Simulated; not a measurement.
# Ru4O8, PBE: a self-consistent calculation at fixed positions

Program: an electronic-structure code (development build), plane waves with its own PAW datasets. The cell is disordered. It was generated, and needn't be a real material.

## Input

Lengths are in Å, energies in eV and positions fractional. Keys for the starting density, mixing and convergence are left out.

```yaml
crystal:
  lattice:
    - [4.819829, 0.812778, -0.128373]
    - [0.423369, 4.498195, -0.34464]
    - [1.250776, -0.01906, 5.85376]
  atoms:
    - { symbol: Ru, position: [0.091422, 0.18781, 0.260412] }
    - { symbol: Ru, position: [0.222433, 0.505012, 0.606033] }
    - { symbol: Ru, position: [0.321703, 0.991892, 0.816326] }
    - { symbol: Ru, position: [0.632595, 0.927374, 0.364878] }
    - { symbol: O, position: [0.748684, 0.680542, 0.662733] }
    - { symbol: O, position: [0.105826, 0.611882, 0.07328] }
    - { symbol: O, position: [0.88773, 0.89161, 0.841754] }
    - { symbol: O, position: [0.827662, 0.290768, 0.673591] }
    - { symbol: O, position: [0.634897, 0.553932, 0.075215] }
    - { symbol: O, position: [0.309529, 0.686503, 0.267286] }
    - { symbol: O, position: [0.624082, 0.430004, 0.343936] }
    - { symbol: O, position: [0.600726, 0.131894, 0.035175] }
kpoints:
  mp_grid: { grid: [4, 4, 3], shift: [0.5, 0.0, 0.5] }
magnetization:
  spin_polarized: false
scf:
  occupations: { method: fermi_dirac }
  lower_state_search: "off"
hamiltonian:
  pseudopotentials: { kind: paw }
  xc: pbe
basis:
  ecutwfc: 420
```

## Result

- Free energy: -28020.1929 eV per cell, -2335.0161 eV per atom (its zero depends on the PAW datasets)
- Energy extrapolated to zero smearing: -28019.9674 eV per cell
- Valence electrons: 112
- k-points at the start of the run: 24
- Spin: not polarised

Electrons near each atom are the smooth valence density's integral over a sphere (radii in Å: Ru 1.40, O 0.95). The spheres may overlap, only waves up to 11 Å⁻¹ are summed, and the values aren't ionic charges.

| Atom | Electrons |
|---|---|
| Ru 1 | 14.85 |
| Ru 2 | 14.94 |
| Ru 3 | 14.88 |
| Ru 4 | 14.90 |
| O 5 | 5.50 |
| O 6 | 5.38 |
| O 7 | 5.44 |
| O 8 | 5.36 |
| O 9 | 5.36 |
| O 10 | 5.51 |
| O 11 | 5.55 |
| O 12 | 5.43 |

Long-wave Fourier components of the smooth valence density, as the integral over the cell of the density times exp(-iG·r), in electrons:

| h k l | d, Å | Re | Im |
|---|---|---|---|
| 0 0 1 | 5.853 | -6.06 | -4.89 |
| 1 0 0 | 4.625 | -3.95 | -5.67 |
| 0 1 0 | 4.350 | 4.40 | 1.54 |
| 1 0 1 | 4.048 | 6.35 | 1.78 |
| 1 1 0 | 3.719 | -8.79 | -3.16 |
| 0 1 -1 | 3.691 | 13.8 | 0.21 |
| 0 1 1 | 3.321 | 2.84 | 0.78 |
| 1 0 -1 | 3.317 | -3.76 | -4.26 |
| 1 1 1 | 3.240 | 0.11 | -6.70 |
| 1 1 -1 | 3.046 | 8.12 | 0.40 |
| 0 0 2 | 2.926 | -17.2 | 1.22 |
| 1 -1 0 | 2.807 | -3.53 | 9.94 |
| 1 -1 1 | 2.747 | 10.2 | -20.8 |
| 1 0 2 | 2.735 | -10.5 | -2.68 |

This state isn't known to be the ground state.
